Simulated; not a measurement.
# P8Os4, PBE: a self-consistent calculation at fixed positions

Program: an electronic-structure code (development build), plane waves with its own PAW datasets. The cell is a known structure type with other elements put in, at an estimated volume. It was generated, and needn't be a real material. It carries a charge of +2 e.

## Input

Lengths are in Å, energies in eV and positions fractional. Keys for the starting density, mixing and convergence are left out.

```yaml
crystal:
  lattice:
    - [5.412867, 0.0, 0.0]
    - [0.0, 5.412867, 0.0]
    - [0.0, 0.0, 5.412867]
  atoms:
    - { symbol: P, position: [0.3729, 0.3729, 0.3729] }
    - { symbol: P, position: [0.1271, 0.6271, 0.8729] }
    - { symbol: P, position: [0.8729, 0.1271, 0.6271] }
    - { symbol: P, position: [0.6271, 0.8729, 0.1271] }
    - { symbol: P, position: [0.6271, 0.6271, 0.6271] }
    - { symbol: P, position: [0.8729, 0.3729, 0.1271] }
    - { symbol: P, position: [0.1271, 0.8729, 0.3729] }
    - { symbol: P, position: [0.3729, 0.1271, 0.8729] }
    - { symbol: Os, position: [0.0, 0.0, 0.0] }
    - { symbol: Os, position: [0.5, 0.0, 0.5] }
    - { symbol: Os, position: [0.5, 0.5, 0.0] }
    - { symbol: Os, position: [0.0, 0.5, 0.5] }
kpoints:
  mp_grid: { grid: [4, 4, 4], shift: [0.0, 0.0, 0.0] }
magnetization:
  spin_polarized: false
scf:
  occupations: { method: methfessel_paxton, width: 0.1972 }
  lower_state_search: "off"
hamiltonian:
  pseudopotentials: { kind: paw }
  xc: pbe
total_charge: 2
basis:
  ecutwfc: 420
```

## Result

- Free energy: -51612.6549 eV per cell, -4301.0546 eV per atom (its zero depends on the PAW datasets)
- Energy extrapolated to zero smearing: -51612.6583 eV per cell
- Valence electrons: 102
- k-points at the start of the run: 11
- Spin: not polarised

Electrons near each atom are the smooth valence density's integral over a sphere (radii in Å: P 1.39, Os 1.40). The spheres may overlap, only waves up to 11 Å⁻¹ are summed, and the values aren't ionic charges.

| Atom | Electrons |
|---|---|
| P 1 | 5.28 |
| P 2 | 5.28 |
| P 3 | 5.28 |
| P 4 | 5.28 |
| P 5 | 5.28 |
| P 6 | 5.28 |
| P 7 | 5.28 |
| P 8 | 5.28 |
| Os 9 | 15.75 |
| Os 10 | 15.75 |
| Os 11 | 15.75 |
| Os 12 | 15.75 |

Long-wave Fourier components of the smooth valence density, as the integral over the cell of the density times exp(-iG·r), in electrons:

| h k l | d, Å | Re | Im |
|---|---|---|---|
| 1 1 1 | 3.125 | 32.9 | 0.00 |
| 1 1 -1 | 3.125 | 32.9 | 0.00 |
| 1 -1 1 | 3.125 | 32.9 | 0.00 |
| 1 -1 -1 | 3.125 | 32.9 | 0.00 |
| 0 0 2 | 2.706 | 32.3 | 0.00 |
| 0 2 0 | 2.706 | 32.3 | 0.00 |
| 2 0 0 | 2.706 | 32.3 | 0.00 |
| 0 2 1 | 2.421 | 5.44 | 0.00 |
| 0 2 -1 | 2.421 | -5.44 | 0.00 |
| 1 0 2 | 2.421 | 5.44 | 0.00 |
| 1 0 -2 | 2.421 | -5.44 | 0.00 |
| 2 1 0 | 2.421 | 5.44 | 0.00 |
| 2 -1 0 | 2.421 | -5.44 | 0.00 |
| 1 1 2 | 2.210 | -2.48 | 0.00 |

This state isn't known to be the ground state.
